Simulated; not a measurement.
# Pb4Ce, PBE: a self-consistent calculation at fixed positions

Program: an electronic-structure code (development build), plane waves with its own PAW datasets. The cell is a crystal's, with a point defect. It was generated, and needn't be a real material.

## Input

Lengths are in Å, energies in eV and positions fractional. Keys for the starting density, mixing and convergence are left out.

```yaml
crystal:
  lattice:
    - [-0.022486, 4.45634, 4.461623]
    - [4.428588, 0.005607, 4.43353]
    - [4.427974, 4.427633, 0.006221]
  atoms:
    - { symbol: Pb, position: [0.620088, 0.627091, 0.635857] }
    - { symbol: Pb, position: [0.123022, 0.646181, 0.624378] }
    - { symbol: Pb, position: [0.629354, 0.625291, 0.121765] }
    - { symbol: Pb, position: [0.628322, 0.131526, 0.620859] }
    - { symbol: Ce, position: [0.240058, 0.243009, 0.251447] }
kpoints:
  mp_grid: { grid: [4, 4, 4], shift: [0.0, 0.5, 0.0] }
magnetization:
  spin_polarized: false
scf:
  occupations: { method: fermi_dirac }
  lower_state_search: "off"
hamiltonian:
  pseudopotentials: { kind: paw }
  xc: pbe
basis:
  ecutwfc: 420
```

## Result

- Free energy: -54200.7464 eV per cell, -10840.1493 eV per atom (its zero depends on the PAW datasets)
- Energy extrapolated to zero smearing: -54200.5530 eV per cell
- Valence electrons: 68
- k-points at the start of the run: 32
- Spin: not polarised

Electrons near each atom are the smooth valence density's integral over a sphere (radii in Å: Pb 1.40, Ce 1.40). The spheres may overlap, only waves up to 11 Å⁻¹ are summed, and the values aren't ionic charges.

| Atom | Electrons |
|---|---|
| Pb 1 | 12.09 |
| Pb 2 | 12.10 |
| Pb 3 | 12.10 |
| Pb 4 | 12.12 |
| Ce 5 | 9.23 |

Long-wave Fourier components of the smooth valence density, as its integral over the cell times exp(-iG·r), in electrons:

| h k l | d, Å | Re | Im |
|---|---|---|---|
| 1 0 0 | 5.159 | -14.8 | 7.60 |
| 1 1 1 | 5.124 | -17.2 | -6.48 |
| 0 1 0 | 5.115 | -14.2 | 8.04 |
| 0 0 1 | 5.114 | -15.2 | 7.79 |
| 1 1 0 | 4.444 | -5.52 | -0.85 |
| 0 1 1 | 4.439 | -9.48 | -0.13 |
| 1 0 1 | 4.439 | -7.72 | -0.41 |
| 2 1 1 | 3.153 | 4.82 | 1.05 |
| 1 0 -1 | 3.149 | 4.78 | 1.08 |
| 1 -1 0 | 3.147 | 4.90 | -1.06 |
| 1 2 1 | 3.133 | 4.58 | -0.21 |
| 1 1 2 | 3.131 | 4.82 | 0.33 |
| 0 1 -1 | 3.129 | 4.71 | 0.32 |
| 2 1 0 | 2.690 | 8.96 | 12.9 |

This state isn't known to be the ground state.
